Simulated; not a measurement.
# LuBi2Se4Br, PBE: a self-consistent calculation at fixed positions

Program: an electronic-structure code (development build), plane waves with its own PAW datasets. The cell is a known structure type with other elements put in, at an estimated volume. It was generated, and needn't be a real material.

## Input

Lengths are in Å, energies in eV and positions fractional. Keys for the starting density, mixing and convergence are left out.

```yaml
crystal:
  lattice:
    - [4.39497, 0.0, 0.0]
    - [0.0, 4.39497, 0.0]
    - [0.0, 0.0, 10.43588]
  atoms:
    - { symbol: Lu, position: [0.0, 0.0, 0.0] }
    - { symbol: Bi, position: [0.5, 0.5, 0.7293] }
    - { symbol: Bi, position: [0.5, 0.5, 0.2707] }
    - { symbol: Se, position: [0.5, 0.0, 0.854] }
    - { symbol: Se, position: [0.0, 0.5, 0.854] }
    - { symbol: Se, position: [0.5, 0.0, 0.146] }
    - { symbol: Se, position: [0.0, 0.5, 0.146] }
    - { symbol: Br, position: [0.0, 0.0, 0.5] }
kpoints:
  mp_grid: { grid: [4, 4, 2], shift: [0.0, 0.0, 0.0] }
magnetization:
  spin_polarized: false
scf:
  occupations: { method: cold, width: 0.0101 }
  lower_state_search: "off"
hamiltonian:
  pseudopotentials: { kind: paw }
  xc: pbe
basis:
  ecutwfc: 420
```

## Result

- Free energy: -64185.6174 eV per cell, -8023.2022 eV per atom (its zero depends on the PAW datasets)
- Energy extrapolated to zero smearing: -64185.6173 eV per cell
- Valence electrons: 126
- k-points at the start of the run: 12
- Spin: not polarised

Electrons near each atom are the smooth valence density's integral over a sphere (radii in Å: Lu 1.40, Bi 1.40, Se 1.40, Br 1.40). The spheres may overlap, only waves up to 11 Å⁻¹ are summed, and the values aren't ionic charges.

| Atom | Electrons |
|---|---|
| Lu 1 | 23.26 |
| Bi 2 | 12.96 |
| Bi 3 | 12.96 |
| Se 4 | 15.48 |
| Se 5 | 15.48 |
| Se 6 | 15.48 |
| Se 7 | 15.48 |
| Br 8 | 6.01 |

Long-wave Fourier components of the smooth valence density, as its integral over the cell times exp(-iG·r), in electrons:

| h k l | d, Å | Re | Im |
|---|---|---|---|
| 0 0 1 | 10.436 | 51.2 | 0.00 |
| 0 0 2 | 5.218 | -10.1 | 0.00 |
| 0 1 0 | 4.395 | 4.00 | 0.00 |
| 1 0 0 | 4.395 | 4.00 | 0.00 |
| 0 1 1 | 4.050 | 18.2 | 0.00 |
| 0 1 -1 | 4.050 | 18.2 | 0.00 |
| 1 0 1 | 4.050 | 18.2 | 0.00 |
| 1 0 -1 | 4.050 | 18.2 | 0.00 |
| 0 0 3 | 3.479 | -22.5 | 0.00 |
| 0 1 2 | 3.361 | 38.8 | 0.00 |
| 0 1 -2 | 3.361 | 38.8 | 0.00 |
| 1 0 2 | 3.361 | 38.8 | 0.00 |
| 1 0 -2 | 3.361 | 38.8 | 0.00 |
| 1 1 0 | 3.108 | -7.92 | 0.00 |

This state isn't known to be the ground state.
